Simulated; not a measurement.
# Ca2Mn2Se4, a composed functional: a self-consistent calculation at fixed positions

Program: an electronic-structure code (development build), plane waves with its own PAW datasets. The cell is a known structure type with other elements put in, then strained and with its atoms displaced. It was generated, and needn't be a real material.

## Input

Lengths are in Å, energies in eV and positions fractional. Keys for the starting density, mixing and convergence are left out.

```yaml
crystal:
  lattice:
    - [4.363986, 0.069782, 0.003815]
    - [0.069782, 4.300504, 0.030749]
    - [0.009392, 0.07571, 10.64222]
  atoms:
    - { symbol: Ca, position: [0.004508, 0.476126, 0.732676] }
    - { symbol: Ca, position: [0.557155, 0.948078, 0.285898] }
    - { symbol: Mn, position: [0.020597, 0.023598, 0.998164] }
    - { symbol: Mn, position: [0.467056, 0.496413, 0.009046] }
    - { symbol: Se, position: [0.985626, 0.014436, 0.50488] }
    - { symbol: Se, position: [0.512864, 0.515251, 0.500754] }
    - { symbol: Se, position: [0.984913, 0.496964, 0.153475] }
    - { symbol: Se, position: [0.511732, 0.977856, 0.835091] }
kpoints:
  mp_grid: { grid: [4, 4, 2], shift: [0.0, 0.0, 0.0] }
magnetization:
  spin_polarized: false
scf:
  occupations: { method: fermi_dirac, width: 0.0114 }
  lower_state_search: "off"
hamiltonian:
  pseudopotentials: { kind: paw }
  xc:
    exchange: { pbe: { weight: 1.0, kappa: 0.817, mu: 0.1481 } }
    correlation: pbe
basis:
  ecutwfc: 420
```

## Result

- Free energy: -33070.1551 eV per cell, -4133.7694 eV per atom (its zero depends on the PAW datasets)
- Energy extrapolated to zero smearing: -33070.1504 eV per cell
- Valence electrons: 114
- k-points at the start of the run: 20
- Spin: not polarised

Electrons near each atom are the smooth valence density's integral over a sphere (radii in Å: Ca 1.40, Mn 1.40, Se 1.40). The spheres may overlap, only waves up to 11 Å⁻¹ are summed, and the values aren't ionic charges.

| Atom | Electrons |
|---|---|
| Ca 1 | 8.32 |
| Ca 2 | 8.33 |
| Mn 3 | 14.05 |
| Mn 4 | 14.06 |
| Se 5 | 14.80 |
| Se 6 | 14.80 |
| Se 7 | 14.97 |
| Se 8 | 14.89 |

Long-wave Fourier components of the smooth valence density, as its integral over the cell times exp(-iG·r), in electrons:

| h k l | d, Å | Re | Im |
|---|---|---|---|
| 0 0 1 | 10.641 | 11.6 | 0.67 |
| 0 0 2 | 5.321 | 28.0 | -1.28 |
| 1 0 0 | 4.362 | 0.57 | 2.59 |
| 0 1 0 | 4.298 | -0.54 | 0.74 |
| 1 0 1 | 4.038 | 4.23 | -12.7 |
| 1 0 -1 | 4.034 | -0.94 | 1.53 |
| 0 1 1 | 4.005 | -0.15 | 7.63 |
| 0 1 -1 | 3.966 | -3.13 | -11.1 |
| 0 0 3 | 3.547 | -18.8 | -3.93 |
| 1 0 2 | 3.376 | 0.05 | -28.2 |
| 1 0 -2 | 3.371 | 1.74 | 19.5 |
| 0 1 2 | 3.367 | -3.54 | 22.2 |
| 0 1 -2 | 3.321 | 1.84 | -28.8 |
| 1 1 0 | 3.112 | 8.94 | -4.98 |

This state isn't known to be the ground state.
